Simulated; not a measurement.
# K2SbC2, r2SCAN: a self-consistent calculation at fixed positions

Program: an electronic-structure code (development build), plane waves with its own PAW datasets. The cell is a known structure type with other elements put in, then strained and with its atoms displaced. It was generated, and needn't be a real material.

## Input

Lengths are in Å, energies in eV and positions fractional. Keys for the starting density, mixing and convergence are left out.

```yaml
crystal:
  lattice:
    - [-3.306651, 3.307616, 3.324174]
    - [3.310113, -3.291052, 3.311075]
    - [3.303047, 3.287448, -3.307614]
  atoms:
    - { symbol: K, position: [0.731811, 0.262259, 0.501853] }
    - { symbol: K, position: [0.23727, 0.7666, 0.519959] }
    - { symbol: Sb, position: [0.525766, 0.521763, 0.005566] }
    - { symbol: C, position: [0.908189, 0.904518, 0.026926] }
    - { symbol: C, position: [0.116089, 0.109826, 0.002167] }
kpoints:
  mp_grid: { grid: [4, 4, 4], shift: [0.0, 0.0, 0.0] }
magnetization:
  spin_polarized: false
scf:
  occupations: { method: fermi_dirac, width: 0.0107 }
  lower_state_search: "off"
hamiltonian:
  pseudopotentials: { kind: paw }
  xc: r2scan
basis:
  ecutwfc: 500
```

## Result

- Free energy: -10084.2229 eV per cell, -2016.8446 eV per atom (its zero depends on the PAW datasets)
- Energy extrapolated to zero smearing: -10084.2212 eV per cell
- Valence electrons: 41
- k-points at the start of the run: 36
- Spin: not polarised

Electrons near each atom are the smooth valence density's integral over a sphere (radii in Å: K 1.40, Sb 1.40, C 1.06). The spheres may overlap, only waves up to 11 Å⁻¹ are summed, and the values aren't ionic charges.

| Atom | Electrons |
|---|---|
| K 1 | 7.81 |
| K 2 | 7.81 |
| Sb 3 | 12.96 |
| C 4 | 3.67 |
| C 5 | 3.64 |

Long-wave Fourier components of the smooth valence density, as its integral over the cell times exp(-iG·r), in electrons:

| h k l | d, Å | Re | Im |
|---|---|---|---|
| 1 0 0 | 4.689 | -6.73 | 1.47 |
| 0 1 0 | 4.686 | -6.32 | 1.33 |
| 1 0 -1 | 4.681 | -7.39 | 1.46 |
| 1 -1 0 | 4.672 | 5.09 | -3.02 |
| 0 0 1 | 4.667 | 4.86 | -0.08 |
| 0 1 -1 | 4.666 | -6.27 | 1.38 |
| 1 1 -1 | 3.318 | -0.57 | -3.39 |
| 1 -1 -1 | 3.307 | 24.9 | 3.13 |
| 1 -1 1 | 3.297 | 25.1 | 0.10 |
| 1 1 0 | 2.709 | 18.0 | -2.45 |
| 2 0 -1 | 2.709 | 17.3 | 0.02 |
| 2 -1 -1 | 2.702 | -4.68 | 1.27 |
| 0 1 1 | 2.702 | -5.20 | 1.01 |
| 0 2 -1 | 2.701 | 17.7 | -2.92 |

This state isn't known to be the ground state.
